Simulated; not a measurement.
# BiBa2Sb2, r2SCAN: a self-consistent calculation at fixed positions

Program: an electronic-structure code (development build), plane waves with its own PAW datasets. The cell is a known structure type with other elements put in, at an estimated volume, with no exact symmetry. It was generated, and needn't be a real material.

## Input

Lengths are in Å, energies in eV and positions fractional. Keys for the starting density, mixing and convergence are left out.

```yaml
crystal:
  lattice:
    - [-2.48757462, 3.92868705, 5.06155085]
    - [4.83732941, 0.02589263, -0.08696462]
    - [2.52902173, 3.83400636, -4.96792058]
  atoms:
    - { symbol: Bi, position: [0.994693, 0.019122, 0.005564] }
    - { symbol: Ba, position: [0.702185, 0.23514, 0.275747] }
    - { symbol: Ba, position: [0.285035, 0.809744, 0.715247] }
    - { symbol: Sb, position: [0.67221, 0.484988, 0.723867] }
    - { symbol: Sb, position: [0.292285, 0.505689, 0.284918] }
kpoints:
  mp_grid: { grid: [3, 4, 3], shift: [0.0, 0.0, 0.5] }
magnetization:
  spin_polarized: false
scf:
  occupations: { method: fermi_dirac, width: 0.0357 }
  lower_state_search: "off"
hamiltonian:
  pseudopotentials: { kind: paw }
  xc: r2scan
basis:
  ecutwfc: 500
```

## Result

- Free energy: -37342.9779 eV per cell, -7468.5956 eV per atom (its zero depends on the PAW datasets)
- Energy extrapolated to zero smearing: -37342.9689 eV per cell
- Valence electrons: 65
- k-points at the start of the run: 19
- Spin: not polarised

Electrons near each atom are the smooth valence density's integral over a sphere (radii in Å: Bi 1.40, Ba 1.40, Sb 1.40). The spheres may overlap, only waves up to 11 Å⁻¹ are summed, and the values aren't ionic charges.

| Atom | Electrons |
|---|---|
| Bi 1 | 12.79 |
| Ba 2 | 7.36 |
| Ba 3 | 7.36 |
| Sb 4 | 13.12 |
| Sb 5 | 13.12 |

Long-wave Fourier components of the smooth valence density, as its integral over the cell times exp(-iG·r), in electrons:

| h k l | d, Å | Re | Im |
|---|---|---|---|
| 1 0 0 | 6.190 | -0.73 | -0.80 |
| 0 0 1 | 6.045 | 4.89 | -0.36 |
| 1 0 -1 | 4.968 | 23.6 | 3.96 |
| 1 -1 -1 | 4.411 | -9.61 | -0.10 |
| 0 1 0 | 4.287 | -9.45 | -2.31 |
| 0 1 1 | 4.125 | 5.44 | -0.39 |
| 1 -1 0 | 4.083 | 6.74 | 0.24 |
| 1 0 1 | 3.880 | 1.80 | -0.87 |
| 2 -1 -1 | 3.224 | 23.8 | 5.14 |
| 1 -1 -2 | 3.202 | 16.5 | 2.90 |
| 1 1 0 | 3.146 | 22.5 | -0.23 |
| 2 0 0 | 3.095 | -11.1 | -2.92 |
| 0 1 -1 | 3.089 | 16.8 | -1.64 |
| 2 0 -1 | 3.073 | 3.27 | -1.31 |

This state isn't known to be the ground state.
